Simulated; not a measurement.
# Tl4SSe3, r2SCAN: a self-consistent calculation at fixed positions

Program: an electronic-structure code (development build), plane waves with its own PAW datasets. The cell is a crystal's, with a point defect. It was generated, and needn't be a real material.

## Input

Lengths are in Å, energies in eV and positions fractional. Keys for the starting density, mixing and convergence are left out.

```yaml
crystal:
  lattice:
    - [-4.033845, 4.063016, 3.692283]
    - [3.883949, -4.013472, 3.462831]
    - [3.962272, 3.941899, -3.635283]
  atoms:
    - { symbol: Tl, position: [0.239718, 0.233842, 0.986406] }
    - { symbol: Tl, position: [0.741818, 0.74936, 0.994204] }
    - { symbol: Tl, position: [0.743703, 0.244588, 0.479679] }
    - { symbol: Tl, position: [0.251541, 0.740619, 0.511599] }
    - { symbol: S, position: [0.668825, 0.16803, 0.847999] }
    - { symbol: Se, position: [0.161754, 0.310673, 0.502638] }
    - { symbol: Se, position: [0.316099, 0.815028, 0.147053] }
    - { symbol: Se, position: [0.822381, 0.667801, 0.506709] }
kpoints:
  mp_grid: { grid: [4, 4, 3], shift: [0.0, 0.5, 0.5] }
magnetization:
  spin_polarized: false
scf:
  occupations: { method: fermi_dirac }
  lower_state_search: "off"
hamiltonian:
  pseudopotentials: { kind: paw }
  xc: r2scan
basis:
  ecutwfc: 500
```

## Result

- Free energy: -63177.1511 eV per cell, -7897.1439 eV per atom (its zero depends on the PAW datasets)
- Energy extrapolated to zero smearing: -63177.1491 eV per cell
- Valence electrons: 106
- k-points at the start of the run: 24
- Spin: not polarised

Electrons near each atom are the smooth valence density's integral over a sphere (radii in Å: Tl 1.40, S 1.32, Se 1.40). The spheres may overlap, only waves up to 11 Å⁻¹ are summed, and the values aren't ionic charges.

| Atom | Electrons |
|---|---|
| Tl 1 | 11.14 |
| Tl 2 | 11.15 |
| Tl 3 | 11.34 |
| Tl 4 | 11.28 |
| S 5 | 5.17 |
| Se 6 | 15.00 |
| Se 7 | 14.96 |
| Se 8 | 15.01 |

Long-wave Fourier components of the smooth valence density, as its integral over the cell times exp(-iG·r), in electrons:

| h k l | d, Å | Re | Im |
|---|---|---|---|
| 1 -1 0 | 5.651 | -2.55 | 0.59 |
| 0 0 1 | 5.552 | -16.8 | -5.85 |
| 1 0 -1 | 5.399 | -6.27 | -9.02 |
| 1 0 0 | 5.368 | 5.19 | -8.02 |
| 0 1 -1 | 5.297 | 6.30 | 9.15 |
| 0 1 0 | 5.174 | -3.48 | 7.94 |
| 1 -1 1 | 4.002 | 10.9 | 8.84 |
| 1 -1 -1 | 3.920 | 10.1 | -9.06 |
| 1 1 -1 | 3.575 | 7.22 | 3.64 |
| 2 -1 0 | 3.250 | 29.3 | 8.50 |
| 2 -1 -1 | 3.234 | -29.7 | 5.89 |
| 1 0 -2 | 3.182 | 26.4 | 0.01 |
| 0 1 -2 | 3.181 | -27.4 | -0.31 |
| 1 -2 1 | 3.168 | 27.8 | 4.72 |

This state isn't known to be the ground state.
